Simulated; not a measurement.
# O6Na2H6, PBE: a self-consistent calculation at fixed positions

Program: an electronic-structure code (development build), plane waves with its own PAW datasets. The cell is a crystal's, with a point defect. It was generated, and needn't be a real material.

## Input

Lengths are in Å, energies in eV and positions fractional. Keys for the starting density, mixing and convergence are left out.

```yaml
crystal:
  lattice:
    - [2.698536, 5.068408, 0.03182]
    - [-2.84533, 5.153159, -0.002487]
    - [0.027976, 0.013811, 4.665891]
  atoms:
    - { symbol: O, position: [0.319893, 0.726604, 0.264612] }
    - { symbol: O, position: [0.993447, 0.276252, 0.222272] }
    - { symbol: O, position: [0.707538, 0.989184, 0.25517] }
    - { symbol: O, position: [0.711731, 0.261838, 0.76358] }
    - { symbol: O, position: [0.03961, 0.69069, 0.718304] }
    - { symbol: O, position: [0.280923, 0.03506, 0.717117] }
    - { symbol: Na, position: [0.328052, 0.335024, 0.008711] }
    - { symbol: Na, position: [0.655669, 0.669056, 0.004811] }
    - { symbol: H, position: [0.345271, 0.814931, 0.410211] }
    - { symbol: H, position: [0.859981, 0.323986, 0.390324] }
    - { symbol: H, position: [0.791136, 0.855315, 0.403478] }
    - { symbol: H, position: [0.630824, 0.212134, 0.593236] }
    - { symbol: H, position: [0.145315, 0.667336, 0.587126] }
    - { symbol: H, position: [0.198246, 0.144317, 0.582405] }
kpoints:
  mp_grid: { grid: [4, 4, 4], shift: [0.5, 0.0, 0.0] }
magnetization:
  spin_polarized: false
scf:
  occupations: { method: fermi_dirac }
  lower_state_search: "off"
hamiltonian:
  pseudopotentials: { kind: paw }
  xc: pbe
basis:
  ecutwfc: 420
```

## Result

- Free energy: -6462.4592 eV per cell, -461.6042 eV per atom (its zero depends on the PAW datasets)
- Energy extrapolated to zero smearing: -6462.2144 eV per cell
- Valence electrons: 60
- k-points at the start of the run: 32
- Spin: not polarised

Electrons near each atom are the smooth valence density's integral over a sphere (radii in Å: O 0.95, Na 1.40, H 0.66). The spheres may overlap, only waves up to 11 Å⁻¹ are summed, and the values aren't ionic charges.

| Atom | Electrons |
|---|---|
| O 1 | 5.69 |
| O 2 | 5.58 |
| O 3 | 5.64 |
| O 4 | 5.53 |
| O 5 | 5.79 |
| O 6 | 5.76 |
| Na 7 | 8.45 |
| Na 8 | 8.46 |
| H 9 | 1.22 |
| H 10 | 0.94 |
| H 11 | 1.08 |
| H 12 | 0.89 |
| H 13 | 1.57 |
| H 14 | 1.46 |

Long-wave Fourier components of the smooth valence density, as its integral over the cell times exp(-iG·r), in electrons:

| h k l | d, Å | Re | Im |
|---|---|---|---|
| 1 1 0 | 5.109 | -1.73 | -0.81 |
| 0 1 0 | 4.933 | -0.30 | -1.06 |
| 1 0 0 | 4.812 | -2.88 | -1.39 |
| 0 0 1 | 4.666 | 10.5 | -0.87 |
| 1 1 1 | 3.456 | -9.92 | -1.01 |
| 1 1 -1 | 3.435 | -3.46 | -1.16 |
| 0 1 -1 | 3.403 | -10.4 | -1.68 |
| 0 1 1 | 3.376 | -6.16 | -2.76 |
| 1 0 1 | 3.373 | -5.09 | 3.00 |
| 1 0 -1 | 3.327 | -9.28 | 0.24 |
| 1 2 0 | 2.941 | 0.76 | -0.15 |
| 2 1 0 | 2.864 | 0.54 | 1.85 |
| 1 -1 0 | 2.771 | 0.34 | 2.34 |
| 2 2 0 | 2.554 | -14.2 | -0.95 |

This state isn't known to be the ground state.
